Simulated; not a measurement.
# Ni2Te2, r2SCAN: a self-consistent calculation at fixed positions

Program: an electronic-structure code (development build), plane waves with its own PAW datasets. The cell is a known structure type with other elements put in, at an estimated volume. It was generated, and needn't be a real material.

## Input

Lengths are in Å, energies in eV and positions fractional. Keys for the starting density, mixing and convergence are left out.

```yaml
crystal:
  lattice:
    - [5.70139325, 2.85069663, 2.85069663]
    - [2.85069663, 5.70139325, 2.85069663]
    - [2.85069663, 2.85069663, 5.70139325]
  atoms:
    - { symbol: Ni, position: [0.0, 0.0, 0.0], spin: 2.0 }
    - { symbol: Ni, position: [0.5, 0.5, 0.5], spin: -2.0 }
    - { symbol: Te, position: [0.25, 0.25, 0.25] }
    - { symbol: Te, position: [0.75, 0.75, 0.75] }
kpoints:
  mp_grid: { grid: [5, 5, 5], shift: [0.0, 0.0, 0.0] }
magnetization:
  spin_polarized: true
scf:
  occupations: { method: fermi_dirac, width: 0.0216 }
hamiltonian:
  pseudopotentials: { kind: paw }
  xc: r2scan
basis:
  ecutwfc: 500
```

## Result

- Free energy: -25679.9494 eV per cell, -6419.9873 eV per atom (its zero depends on the PAW datasets)
- Energy extrapolated to zero smearing: -25679.9479 eV per cell
- Valence electrons: 68
- k-points at the start of the run: 19
- Spin: collinear
- Total spin moment of the cell: about 0.0 μB

Electrons near each atom are the smooth valence density's integral over a sphere (radii in Å: Ni 1.38, Te 1.40). The spheres may overlap, only waves up to 11 Å⁻¹ are summed, and the values aren't ionic charges. The spin moments are the program's own, from other spheres that don't overlap.

| Atom | Electrons | Spin moment, μB |
|---|---|---|
| Ni 1 | 17.10 | 1.14 |
| Ni 2 | 17.10 | -1.14 |
| Te 3 | 14.00 | 0.00 |
| Te 4 | 14.00 | 0.00 |

Long-wave Fourier components of the smooth valence density, as the integral over the cell of the density times exp(-iG·r), in electrons:

| h k l | d, Å | Re | Im |
|---|---|---|---|
| 2 2 2 | 3.292 | 7.96 | 0.00 |
| 0 1 1 | 3.292 | 7.95 | 0.00 |
| 1 0 1 | 3.292 | 7.95 | 0.00 |
| 1 1 0 | 3.292 | 7.95 | 0.00 |
| 1 1 2 | 2.851 | 44.2 | 0.00 |
| 1 2 1 | 2.851 | 44.2 | 0.00 |
| 2 1 1 | 2.851 | 44.2 | 0.00 |
| 3 3 2 | 2.016 | 33.2 | 0.00 |
| 2 3 3 | 2.016 | 33.2 | 0.00 |
| 3 2 3 | 2.016 | 33.2 | 0.00 |
| 0 1 -1 | 2.016 | 33.2 | 0.00 |
| 1 0 -1 | 2.016 | 33.2 | 0.00 |
| 1 -1 0 | 2.016 | 33.2 | 0.00 |
| 3 3 4 | 1.719 | 8.80 | 0.00 |

This state isn't known to be the ground state.
